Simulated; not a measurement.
# Bi2O4Br2Sr2, PBE: a self-consistent calculation at fixed positions

Program: an electronic-structure code (development build), plane waves with its own PAW datasets. The cell is strained, with displaced atoms. It was generated, and needn't be a real material.

## Input

Lengths are in Å, energies in eV and positions fractional. Keys for the starting density, mixing and convergence are left out.

```yaml
crystal:
  lattice:
    - [5.91902, -0.046279, -0.045393]
    - [3.010962, -6.449332, -0.01633]
    - [0.044436, 0.005605, -5.593363]
  atoms:
    - { symbol: Bi, position: [0.076851, 0.833603, 0.757257] }
    - { symbol: Bi, position: [0.924592, 0.152671, 0.242911] }
    - { symbol: O, position: [0.232988, 0.009978, 0.978637] }
    - { symbol: O, position: [0.791682, 0.974553, 0.49496] }
    - { symbol: O, position: [0.75405, 0.986036, 0.995203] }
    - { symbol: O, position: [0.270851, 0.000781, 0.498625] }
    - { symbol: Br, position: [0.736212, 0.50056, 0.75679] }
    - { symbol: Br, position: [0.245778, 0.496852, 0.242771] }
    - { symbol: Sr, position: [0.406294, 0.215801, 0.723997] }
    - { symbol: Sr, position: [0.611179, 0.799762, 0.271758] }
kpoints:
  mp_grid: { grid: [4, 3, 3], shift: [0.0, 0.0, 0.0] }
magnetization:
  spin_polarized: false
scf:
  occupations: { method: fermi_dirac }
  lower_state_search: "off"
hamiltonian:
  pseudopotentials: { kind: paw }
  xc: pbe
basis:
  ecutwfc: 420
```

## Result

- Free energy: -39726.4587 eV per cell, -3972.6459 eV per atom (its zero depends on the PAW datasets)
- Energy extrapolated to zero smearing: -39726.4587 eV per cell
- Valence electrons: 88
- k-points at the start of the run: 19
- Spin: not polarised

Electrons near each atom are the smooth valence density's integral over a sphere (radii in Å: Bi 1.40, O 0.95, Br 1.40, Sr 1.40). The spheres may overlap, only waves up to 11 Å⁻¹ are summed, and the values aren't ionic charges.

| Atom | Electrons |
|---|---|
| Bi 1 | 12.78 |
| Bi 2 | 12.70 |
| O 3 | 5.63 |
| O 4 | 5.70 |
| O 5 | 5.66 |
| O 6 | 5.64 |
| Br 7 | 6.09 |
| Br 8 | 6.09 |
| Sr 9 | 8.08 |
| Sr 10 | 8.18 |

Long-wave Fourier components of the smooth valence density, as the integral over the cell of the density times exp(-iG·r), in electrons:

| h k l | d, Å | Re | Im |
|---|---|---|---|
| 0 1 0 | 6.426 | 29.0 | 1.34 |
| 0 0 1 | 5.593 | -0.77 | 0.67 |
| 1 1 0 | 5.408 | 8.54 | 1.96 |
| 1 0 0 | 5.343 | 10.0 | 0.39 |
| 0 1 -1 | 4.223 | 4.82 | 0.24 |
| 0 1 1 | 4.214 | -5.67 | -1.18 |
| 1 1 1 | 3.914 | -5.79 | 0.87 |
| 1 0 1 | 3.893 | 10.7 | -0.60 |
| 1 1 -1 | 3.862 | 10.2 | -1.12 |
| 1 0 -1 | 3.835 | -6.20 | 1.08 |
| 1 2 0 | 3.496 | 2.92 | -0.68 |
| 1 -1 0 | 3.444 | 8.47 | -0.41 |
| 0 2 0 | 3.213 | 9.21 | 2.02 |
| 1 2 1 | 2.975 | -29.3 | -0.51 |

This state isn't known to be the ground state.
